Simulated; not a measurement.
# Pd3Tb, PBE: a self-consistent calculation at fixed positions

Program: an electronic-structure code (development build), plane waves with its own PAW datasets. The cell is strained, with displaced atoms. It was generated, and needn't be a real material.

## Input

Lengths are in Å, energies in eV and positions fractional. Keys for the starting density, mixing and convergence are left out.

```yaml
crystal:
  lattice:
    - [4.076277, -0.028484, 0.010222]
    - [-0.028484, 4.027646, 0.033247]
    - [0.010222, 0.033247, 3.986127]
  atoms:
    - { symbol: Pd, position: [0.990322, 0.492809, 0.520534] }
    - { symbol: Pd, position: [0.487326, 0.989507, 0.515106] }
    - { symbol: Pd, position: [0.482404, 0.491642, 0.990177] }
    - { symbol: Tb, position: [0.986277, 0.004452, 0.983939] }
kpoints:
  mp_grid: { grid: [5, 5, 5], shift: [0.0, 0.5, 0.5] }
magnetization:
  spin_polarized: false
scf:
  occupations: { method: fermi_dirac }
  lower_state_search: "off"
hamiltonian:
  pseudopotentials: { kind: paw }
  xc: pbe
basis:
  ecutwfc: 420
```

## Result

- Free energy: -30859.8073 eV per cell, -7714.9518 eV per atom (its zero depends on the PAW datasets)
- Energy extrapolated to zero smearing: -30859.3713 eV per cell
- Valence electrons: 73
- k-points at the start of the run: 63
- Spin: not polarised

Electrons near each atom are the smooth valence density's integral over a sphere (radii in Å: Pd 1.40, Tb 1.40). The spheres may overlap, only waves up to 11 Å⁻¹ are summed, and the values aren't ionic charges.

| Atom | Electrons |
|---|---|
| Pd 1 | 17.43 |
| Pd 2 | 17.43 |
| Pd 3 | 17.42 |
| Tb 4 | 17.16 |

Long-wave Fourier components of the smooth valence density, as its integral over the cell times exp(-iG·r), in electrons:

| h k l | d, Å | Re | Im |
|---|---|---|---|
| 1 0 0 | 4.076 | 0.08 | -0.60 |
| 0 1 0 | 4.027 | 0.02 | -0.85 |
| 0 0 1 | 3.986 | 0.10 | 5.41 |
| 1 -1 0 | 2.885 | -0.11 | 1.61 |
| 1 0 1 | 2.857 | -0.02 | 0.76 |
| 0 1 1 | 2.857 | -0.01 | -1.07 |
| 1 1 0 | 2.845 | 0.00 | -0.34 |
| 1 0 -1 | 2.842 | 0.03 | -0.89 |
| 0 1 -1 | 2.809 | -0.13 | -1.18 |
| 1 -1 -1 | 2.346 | 36.6 | 2.41 |
| 1 1 1 | 2.333 | 36.1 | 3.73 |
| 1 -1 1 | 2.328 | 36.0 | 1.27 |
| 1 1 -1 | 2.299 | 35.3 | 4.74 |
| 2 0 0 | 2.038 | 30.2 | 5.14 |

This state isn't known to be the ground state.
